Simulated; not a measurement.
# Lu, a composed functional: a self-consistent calculation at fixed positions

Program: an electronic-structure code (development build), plane waves with its own PAW datasets. The system is an isolated atom, molecule or cluster in a periodic box.

## Input

Lengths are in Å, energies in eV and positions fractional. Keys for the starting density, mixing and convergence are left out.

```yaml
crystal:
  lattice:
    - [11.359175, 0.0, 0.0]
    - [0.0, 11.360696, 0.0]
    - [0.0, 0.0, 10.769142]
  atoms:
    - { symbol: Lu, position: [0.5, 0.5, 0.5], spin: 1.0 }
kpoints:
  mp_grid: { grid: [1, 1, 1], shift: [0.0, 0.0, 0.0] }
magnetization:
  spin_polarized: true
scf:
  occupations: { method: fermi_dirac, width: 0.0502 }
hamiltonian:
  pseudopotentials: { kind: paw }
  xc: { exchange: { slater: 0.69, pbe: 0.31 }, correlation: pbe }
basis:
  ecutwfc: 420
```

## Result

- Free energy: -14504.5557 eV per cell, -14504.5557 eV per atom (its zero depends on the PAW datasets)
- Energy extrapolated to zero smearing: -14504.5157 eV per cell
- Valence electrons: 25
- k-points at the start of the run: 1
- Spin: collinear
- Total spin moment of the cell: about 1.0 μB

Electrons near each atom are the smooth valence density's integral over a sphere (radii in Å: Lu 1.40). The spheres may overlap, only waves up to 11 Å⁻¹ are summed, and the values aren't ionic charges. The spin moments are the program's own, from other spheres that don't overlap.

| Atom | Electrons | Spin moment, μB |
|---|---|---|
| Lu 1 | 22.72 | 1.00 |

Long-wave Fourier components of the smooth valence density, as its integral over the cell times exp(-iG·r), in electrons:

| h k l | d, Å | Re | Im |
|---|---|---|---|
| 0 1 0 | 11.361 | -24.1 | 0.00 |
| 1 0 0 | 11.359 | -24.1 | 0.00 |
| 0 0 1 | 10.769 | -24.0 | 0.00 |
| 1 1 0 | 8.033 | 23.2 | 0.00 |
| 1 -1 0 | 8.033 | 23.2 | 0.00 |
| 0 1 1 | 7.816 | 23.2 | 0.00 |
| 0 1 -1 | 7.816 | 23.2 | 0.00 |
| 1 0 1 | 7.815 | 23.2 | 0.00 |
| 1 0 -1 | 7.815 | 23.2 | 0.00 |
| 1 1 1 | 6.439 | -22.4 | 0.00 |
| 1 1 -1 | 6.439 | -22.4 | 0.00 |
| 1 -1 1 | 6.439 | -22.4 | 0.00 |
| 1 -1 -1 | 6.439 | -22.4 | 0.00 |
| 0 2 0 | 5.680 | 21.9 | 0.00 |

This state isn't known to be the ground state.
